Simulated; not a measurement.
# KTmS2, PBE: a self-consistent calculation at fixed positions

Program: an electronic-structure code (development build), plane waves with its own PAW datasets. The cell matches entry 2020015 of the Crystallography Open Database, at 0.998 times its volume per atom.

## Input

Lengths are in Å, energies in eV and positions fractional. Keys for the starting density, mixing and convergence are left out.

```yaml
crystal:
  lattice:
    - [1.987021, 3.441618, 0.0]
    - [-1.987021, 3.441618, 0.0]
    - [0.0, -2.294412, 7.276563]
  atoms:
    - { symbol: K, position: [0.0, 0.0, 0.0] }
    - { symbol: Tm, position: [0.5, 0.5, 0.5] }
    - { symbol: S, position: [0.23376, 0.23376, 0.70128] }
    - { symbol: S, position: [0.76624, 0.76624, 0.29872] }
kpoints:
  mp_grid: { grid: [5, 5, 3], shift: [0.0, 0.0, 0.0] }
magnetization:
  spin_polarized: false
scf:
  occupations: { method: fermi_dirac }
  lower_state_search: "off"
hamiltonian:
  pseudopotentials: { kind: paw }
  xc: pbe
basis:
  ecutwfc: 420
```

## Result

- Free energy: -16259.8975 eV per cell, -4064.9744 eV per atom (its zero depends on the PAW datasets)
- Energy extrapolated to zero smearing: -16259.6918 eV per cell
- Valence electrons: 44
- k-points at the start of the run: 24
- Spin: not polarised

Electrons near each atom are the smooth valence density's integral over a sphere (radii in Å: K 1.40, Tm 1.40, S 1.32). The spheres may overlap, only waves up to 11 Å⁻¹ are summed, and the values aren't ionic charges.

| Atom | Electrons |
|---|---|
| K 1 | 7.90 |
| Tm 2 | 20.84 |
| S 3 | 5.37 |
| S 4 | 5.37 |

Long-wave Fourier components of the smooth valence density, as its integral over the cell times exp(-iG·r), in electrons:

| h k l | d, Å | Re | Im |
|---|---|---|---|
| 0 0 1 | 7.277 | -16.5 | 0.00 |
| 0 0 2 | 3.638 | 17.4 | 0.00 |
| 0 1 0 | 3.400 | -10.5 | 0.00 |
| 1 0 0 | 3.400 | -10.5 | 0.00 |
| 1 1 -1 | 3.400 | -10.5 | 0.00 |
| 0 1 -1 | 3.282 | 15.9 | 0.00 |
| 1 0 -1 | 3.282 | 15.9 | 0.00 |
| 1 1 0 | 3.282 | 15.9 | 0.00 |
| 0 1 1 | 2.911 | 25.0 | 0.00 |
| 1 0 1 | 2.911 | 25.0 | 0.00 |
| 1 1 -2 | 2.911 | 25.0 | 0.00 |
| 0 1 -2 | 2.703 | -8.06 | 0.00 |
| 1 0 -2 | 2.703 | -8.06 | 0.00 |
| 1 1 1 | 2.703 | -8.06 | 0.00 |

This state isn't known to be the ground state.
